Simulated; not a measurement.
# Ba3Ag2Sb4, r2SCANh: a self-consistent calculation at fixed positions

Program: an electronic-structure code (development build), plane waves with its own PAW datasets. The cell is a known structure type with other elements put in, then strained and with its atoms displaced. It was generated, and needn't be a real material.

## Input

Lengths are in Å, energies in eV and positions fractional. Keys for the starting density, mixing and convergence are left out.

```yaml
crystal:
  lattice:
    - [0.046721, 4.919164, -0.072714]
    - [9.086485, -2.373987, -0.197376]
    - [3.154037, 0.134148, -7.147581]
  atoms:
    - { symbol: Ba, position: [0.143582, 0.289463, 0.407506] }
    - { symbol: Ba, position: [0.848414, 0.721864, 0.590169] }
    - { symbol: Ba, position: [0.991306, 0.985543, 0.006179] }
    - { symbol: Ag, position: [0.336014, 0.66352, 0.972537] }
    - { symbol: Ag, position: [0.661644, 0.326155, 0.031801] }
    - { symbol: Sb, position: [0.220353, 0.422922, 0.808071] }
    - { symbol: Sb, position: [0.798676, 0.5884, 0.195283] }
    - { symbol: Sb, position: [0.467967, 0.990612, 0.702289] }
    - { symbol: Sb, position: [0.500015, 0.010865, 0.320251] }
kpoints:
  mp_grid: { grid: [3, 1, 2], shift: [0, 0, 0] }
magnetization:
  spin_polarized: false
scf:
  occupations: { method: methfessel_paxton, width: 0.1595 }
hamiltonian:
  pseudopotentials: { kind: paw }
  xc: r2scanh
basis:
  ecutwfc: 500
```

## Result

The hybrid ran on the mesh above. Its free energy and density were then corrected to a 4×3×3 mesh, by adding the change that an r2SCAN run showed between the two meshes.

- Free energy: -59104.2787 eV per cell, -6567.1421 eV per atom (its zero depends on the PAW datasets)
- Valence electrons: 128
- k-points at the start of the run: 4
- Spin: not polarised

Electrons near each atom are the smooth valence density's integral over a sphere (radii in Å: Ba 1.40, Ag 1.40, Sb 1.40). The spheres may overlap, only waves up to 11 Å⁻¹ are summed, and the values aren't ionic charges.

| Atom | Electrons |
|---|---|
| Ba 1 | 7.33 |
| Ba 2 | 7.34 |
| Ba 3 | 7.38 |
| Ag 4 | 18.02 |
| Ag 5 | 18.00 |
| Sb 6 | 13.08 |
| Sb 7 | 13.11 |
| Sb 8 | 13.16 |
| Sb 9 | 13.15 |

Long-wave Fourier components of the smooth valence density, as its integral over the cell times exp(-iG·r), in electrons:

| h k l | d, Å | Re | Im |
|---|---|---|---|
| 0 1 0 | 8.240 | -9.13 | 1.05 |
| 0 0 1 | 7.062 | 28.7 | -0.29 |
| 0 1 1 | 7.052 | -27.1 | 0.81 |
| 1 0 0 | 4.718 | -20.9 | -2.31 |
| 1 -1 0 | 4.705 | -18.7 | -2.00 |
| 0 1 -1 | 4.497 | -20.9 | -0.11 |
| 0 2 1 | 4.489 | -19.7 | 1.60 |
| 1 0 1 | 4.227 | 17.0 | -1.45 |
| 0 2 0 | 4.120 | 12.9 | -0.39 |
| 1 -1 -1 | 4.098 | 14.7 | 0.56 |
| 0 1 2 | 3.905 | -3.55 | 0.80 |
| 1 1 1 | 3.766 | 30.1 | 3.57 |
| 1 -1 1 | 3.756 | -23.8 | 1.14 |
| 1 0 -1 | 3.676 | -26.7 | 1.83 |

This state isn't known to be the ground state.
